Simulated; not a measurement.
# CdIn2Te4, r2SCAN0: a self-consistent calculation at fixed positions

Program: an electronic-structure code (development build), plane waves with its own PAW datasets. The cell is a known structure type with other elements put in, then strained and with its atoms displaced. It was generated, and needn't be a real material.

## Input

Lengths are in Å, energies in eV and positions fractional. Keys for the starting density, mixing and convergence are left out.

```yaml
crystal:
  lattice:
    - [0.021618, 6.16718, 0.010217]
    - [6.146557, 0.021618, 0.015524]
    - [3.069043, 3.084497, -5.94899]
  atoms:
    - { symbol: Cd, position: [0.997859, 0.006281, 0.998574] }
    - { symbol: In, position: [0.749618, 0.257807, 0.508358] }
    - { symbol: In, position: [0.471906, 0.489916, 0.014603] }
    - { symbol: Te, position: [0.372936, 0.375743, 0.743368] }
    - { symbol: Te, position: [0.589728, 0.129552, 0.268717] }
    - { symbol: Te, position: [0.867188, 0.878024, 0.741837] }
    - { symbol: Te, position: [0.156777, 0.597875, 0.268188] }
kpoints:
  mp_grid: { grid: [2, 2, 2], shift: [0, 0, 0] }
magnetization:
  spin_polarized: false
scf:
  occupations: { method: cold, width: 0.1082 }
hamiltonian:
  pseudopotentials: { kind: paw }
  xc: r2scan0
basis:
  ecutwfc: 500
```

## Result

The hybrid ran on the mesh above. Its free energy and density were then corrected to a 4×4×3 mesh, by adding the change that an r2SCAN run showed between the two meshes.

- Free energy: -47472.4083 eV per cell, -6781.7726 eV per atom (its zero depends on the PAW datasets)
- Valence electrons: 110
- k-points at the start of the run: 8
- Spin: not polarised

Electrons near each atom are the smooth valence density's integral over a sphere (radii in Å: Cd 1.40, In 1.40, Te 1.40). The spheres may overlap, only waves up to 11 Å⁻¹ are summed, and the values aren't ionic charges.

| Atom | Electrons |
|---|---|
| Cd 1 | 18.78 |
| In 2 | 11.69 |
| In 3 | 11.81 |
| Te 4 | 14.34 |
| Te 5 | 14.28 |
| Te 6 | 14.29 |
| Te 7 | 14.37 |

Long-wave Fourier components of the smooth valence density, as its integral over the cell times exp(-iG·r), in electrons:

| h k l | d, Å | Re | Im |
|---|---|---|---|
| 0 0 1 | 5.962 | 13.3 | -0.11 |
| 1 0 0 | 5.485 | 2.63 | 5.30 |
| 0 1 0 | 5.474 | 4.67 | -14.1 |
| 1 0 1 | 5.470 | 2.37 | -7.22 |
| 0 1 1 | 5.452 | 6.02 | 12.3 |
| 1 1 1 | 4.369 | 15.9 | -0.32 |
| 1 -1 0 | 4.338 | 17.2 | 3.87 |
| 1 1 0 | 3.534 | 29.6 | 44.0 |
| 1 1 2 | 3.514 | 31.0 | -43.3 |
| 1 -1 1 | 3.510 | 33.4 | 42.4 |
| 1 -1 -1 | 3.506 | 32.6 | -38.4 |
| 1 0 -1 | 3.346 | 10.5 | -12.6 |
| 0 1 -1 | 3.345 | 7.72 | 4.78 |
| 1 0 2 | 3.336 | 11.0 | 10.4 |

This state isn't known to be the ground state.
